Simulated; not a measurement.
# S8Cu4Cd2Ge2Se, PBE: a self-consistent calculation at fixed positions

Program: an electronic-structure code (development build), plane waves with its own PAW datasets. The cell is a crystal's, with a point defect. It was generated, and needn't be a real material.

## Input

Lengths are in Å, energies in eV and positions fractional. Keys for the starting density, mixing and convergence are left out.

```yaml
crystal:
  lattice:
    - [7.886539, -0.035408, -0.088387]
    - [-0.030174, 6.824896, -0.104668]
    - [-0.07238, -0.10058, 6.324021]
  atoms:
    - { symbol: S, position: [0.223536, 0.336975, 0.353157] }
    - { symbol: S, position: [0.274296, 0.664232, 0.859673] }
    - { symbol: S, position: [0.772063, 0.340821, 0.355247] }
    - { symbol: S, position: [0.724116, 0.661633, 0.854496] }
    - { symbol: S, position: [0.997138, 0.19891, 0.838208] }
    - { symbol: S, position: [0.50083, 0.803357, 0.331928] }
    - { symbol: Cu, position: [0.252781, 0.321764, 0.014829], spin: 1.0 }
    - { symbol: Cu, position: [0.252622, 0.679295, 0.501006], spin: 1.0 }
    - { symbol: Cu, position: [0.753401, 0.326785, 0.008748], spin: 1.0 }
    - { symbol: Cu, position: [0.754321, 0.677877, 0.510831], spin: 1.0 }
    - { symbol: S, position: [0.005065, 0.84415, 0.396529] }
    - { symbol: S, position: [0.506849, 0.149079, 0.889909] }
    - { symbol: Cd, position: [0.007168, 0.846648, 0.999252] }
    - { symbol: Cd, position: [0.493477, 0.164003, 0.487852] }
    - { symbol: Ge, position: [0.007559, 0.175136, 0.483814] }
    - { symbol: Ge, position: [0.494189, 0.815635, 0.99005] }
    - { symbol: Se, position: [0.986008, 0.497998, 0.695928] }
kpoints:
  mp_grid: { grid: [3, 3, 3], shift: [0.5, 0.5, 0.0] }
magnetization:
  spin_polarized: true
scf:
  occupations: { method: gaussian, width: 0.0537 }
hamiltonian:
  pseudopotentials: { kind: paw }
  xc: pbe
total_charge: -2
basis:
  ecutwfc: 420
```

## Result

- Free energy: -64268.1414 eV per cell, -3780.4789 eV per atom (its zero depends on the PAW datasets)
- Energy extrapolated to zero smearing: -64268.1387 eV per cell
- Valence electrons: 210
- k-points at the start of the run: 14
- Spin: collinear, with every site's spin moment under 0.01 μB

Electrons near each atom are the smooth valence density's integral over a sphere (radii in Å: S 1.32, Cu 1.40, Cd 1.40, Ge 1.40, Se 1.40). The spheres may overlap, only waves up to 11 Å⁻¹ are summed, and the values aren't ionic charges.

| Atom | Electrons |
|---|---|
| S 1 | 5.59 |
| S 2 | 5.58 |
| S 3 | 5.50 |
| S 4 | 5.55 |
| S 5 | 5.63 |
| S 6 | 5.52 |
| Cu 7 | 18.64 |
| Cu 8 | 18.63 |
| Cu 9 | 18.68 |
| Cu 10 | 18.74 |
| S 11 | 5.47 |
| S 12 | 5.43 |
| Cd 13 | 18.80 |
| Cd 14 | 18.73 |
| Ge 15 | 13.41 |
| Ge 16 | 13.48 |
| Se 17 | 15.45 |

Long-wave Fourier components of the smooth valence density, as its integral over the cell times exp(-iG·r), in electrons:

| h k l | d, Å | Re | Im |
|---|---|---|---|
| 1 0 0 | 7.885 | 15.2 | -1.16 |
| 0 1 0 | 6.822 | -17.2 | -0.01 |
| 0 0 1 | 6.321 | -4.56 | 10.5 |
| 1 -1 0 | 5.183 | -12.6 | -6.69 |
| 1 1 0 | 5.135 | -12.4 | 0.37 |
| 1 0 -1 | 4.988 | 4.67 | -12.4 |
| 1 0 1 | 4.878 | -1.83 | 12.1 |
| 0 1 -1 | 4.711 | 10.8 | 0.77 |
| 0 1 1 | 4.566 | -1.84 | -24.7 |
| 1 1 -1 | 4.063 | 10.2 | 10.8 |
| 1 -1 1 | 4.025 | 9.72 | -10.1 |
| 1 -1 -1 | 3.991 | 7.74 | 13.1 |
| 2 0 0 | 3.942 | 1.51 | 3.74 |
| 1 1 1 | 3.913 | 14.4 | -12.7 |

This state isn't known to be the ground state.
